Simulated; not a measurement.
# Sn4Ni4La2, PBE: a self-consistent calculation at fixed positions

Program: an electronic-structure code (development build), plane waves with its own PAW datasets. The cell is a known structure type with other elements put in, then strained and with its atoms displaced. It was generated, and needn't be a real material.

## Input

Lengths are in Å, energies in eV and positions fractional. Keys for the starting density, mixing and convergence are left out.

```yaml
crystal:
  lattice:
    - [4.367247, -0.005274, 0.000631]
    - [-0.005274, 4.280698, 0.015025]
    - [0.001486, 0.03537, 10.260293]
  atoms:
    - { symbol: Sn, position: [0.945289, 0.486351, 0.879473] }
    - { symbol: Sn, position: [0.498937, 0.926257, 0.151912] }
    - { symbol: Ni, position: [0.037173, 0.560983, 0.621754] }
    - { symbol: Ni, position: [0.443753, 0.055059, 0.350365] }
    - { symbol: La, position: [0.950608, 0.497667, 0.230233] }
    - { symbol: La, position: [0.554851, 0.909644, 0.768532] }
    - { symbol: Sn, position: [0.015008, 0.044883, 0.477563] }
    - { symbol: Sn, position: [0.476032, 0.473222, 0.510482] }
    - { symbol: Ni, position: [0.974258, 0.020546, 0.009963] }
    - { symbol: Ni, position: [0.4732, 0.530204, 0.996005] }
kpoints:
  mp_grid: { grid: [4, 4, 2], shift: [0.5, 0.5, 0.0] }
magnetization:
  spin_polarized: false
scf:
  occupations: { method: fermi_dirac }
  lower_state_search: "off"
hamiltonian:
  pseudopotentials: { kind: paw }
  xc: pbe
basis:
  ecutwfc: 420
```

## Result

- Free energy: -59956.9380 eV per cell, -5995.6938 eV per atom (its zero depends on the PAW datasets)
- Energy extrapolated to zero smearing: -59956.8359 eV per cell
- Valence electrons: 150
- k-points at the start of the run: 16
- Spin: not polarised

Electrons near each atom are the smooth valence density's integral over a sphere (radii in Å: Sn 1.40, Ni 1.38, La 1.40). The spheres may overlap, only waves up to 11 Å⁻¹ are summed, and the values aren't ionic charges.

| Atom | Electrons |
|---|---|
| Sn 1 | 12.69 |
| Sn 2 | 12.88 |
| Ni 3 | 17.92 |
| Ni 4 | 18.30 |
| La 5 | 8.35 |
| La 6 | 8.34 |
| Sn 7 | 12.57 |
| Sn 8 | 12.59 |
| Ni 9 | 17.72 |
| Ni 10 | 17.84 |

Long-wave Fourier components of the smooth valence density, as its integral over the cell times exp(-iG·r), in electrons:

| h k l | d, Å | Re | Im |
|---|---|---|---|
| 0 0 1 | 10.260 | 5.42 | -5.37 |
| 0 0 2 | 5.130 | 32.4 | 0.20 |
| 1 0 0 | 4.367 | 0.09 | -4.02 |
| 0 1 0 | 4.281 | -2.00 | 4.02 |
| 1 0 1 | 4.019 | -5.40 | 33.0 |
| 1 0 -1 | 4.018 | 3.08 | -11.0 |
| 0 1 1 | 3.960 | -7.69 | -21.5 |
| 0 1 -1 | 3.941 | 7.63 | 34.6 |
| 0 0 3 | 3.420 | 16.7 | 7.23 |
| 1 0 2 | 3.326 | 6.56 | -14.6 |
| 1 0 -2 | 3.325 | 8.95 | 7.37 |
| 0 1 2 | 3.298 | 6.51 | 7.90 |
| 0 1 -2 | 3.276 | -21.4 | -17.8 |
| 1 -1 0 | 3.061 | -3.43 | 2.88 |

This state isn't known to be the ground state.
